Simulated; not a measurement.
# Pb2I2F2, a composed functional: a self-consistent calculation at fixed positions

Program: an electronic-structure code (development build), plane waves with its own PAW datasets. The cell matches entry 2200401 of the Crystallography Open Database, at 1.014 times its volume per atom.

## Input

Lengths are in Å, energies in eV and positions fractional. Keys for the starting density, mixing and convergence are left out.

```yaml
crystal:
  lattice:
    - [4.256902, 0.0, 0.0]
    - [0.0, 4.256902, 0.0]
    - [0.0, 0.0, 8.840501]
  atoms:
    - { symbol: Pb, position: [0.25, 0.25, 0.16392] }
    - { symbol: Pb, position: [0.75, 0.75, 0.83608] }
    - { symbol: I, position: [0.25, 0.25, 0.66297] }
    - { symbol: I, position: [0.75, 0.75, 0.33703] }
    - { symbol: F, position: [0.75, 0.25, 0.0] }
    - { symbol: F, position: [0.25, 0.75, 0.0] }
kpoints:
  mp_grid: { grid: [4, 4, 2], shift: [0.0, 0.0, 0.5] }
magnetization:
  spin_polarized: false
scf:
  occupations: { method: fermi_dirac }
  lower_state_search: "off"
hamiltonian:
  pseudopotentials: { kind: paw }
  xc:
    exchange: { pbe: { weight: 1.0, kappa: 1.253, mu: 0.1143 } }
    correlation: pbesol
basis:
  ecutwfc: 420
```

## Result

- Free energy: -39936.6876 eV per cell, -6656.1146 eV per atom (its zero depends on the PAW datasets)
- Energy extrapolated to zero smearing: -39936.6875 eV per cell
- Valence electrons: 76
- k-points at the start of the run: 6
- Spin: not polarised

Electrons near each atom are the smooth valence density's integral over a sphere (radii in Å: Pb 1.40, I 1.40, F 0.96). The spheres may overlap, only waves up to 11 Å⁻¹ are summed, and the values aren't ionic charges.

| Atom | Electrons |
|---|---|
| Pb 1 | 11.75 |
| Pb 2 | 11.75 |
| I 3 | 15.08 |
| I 4 | 15.08 |
| F 5 | 6.64 |
| F 6 | 6.64 |

Long-wave Fourier components of the smooth valence density, as its integral over the cell times exp(-iG·r), in electrons:

| h k l | d, Å | Re | Im |
|---|---|---|---|
| 0 0 1 | 8.841 | 10.2 | 0.00 |
| 0 0 2 | 4.420 | -8.89 | 0.00 |
| 0 1 1 | 3.835 | 5.12 | 0.00 |
| 0 1 -1 | 3.835 | -5.12 | 0.00 |
| 1 0 1 | 3.835 | 5.12 | 0.00 |
| 1 0 -1 | 3.835 | -5.12 | 0.00 |
| 0 1 2 | 3.066 | -31.7 | 0.00 |
| 0 1 -2 | 3.066 | 31.7 | 0.00 |
| 1 0 2 | 3.066 | -31.7 | 0.00 |
| 1 0 -2 | 3.066 | 31.7 | 0.00 |
| 1 1 0 | 3.010 | -24.1 | 0.00 |
| 1 -1 0 | 3.010 | 24.1 | 0.00 |
| 0 0 3 | 2.947 | 16.0 | 0.00 |
| 1 1 1 | 2.849 | 13.4 | 0.00 |

This state isn't known to be the ground state.
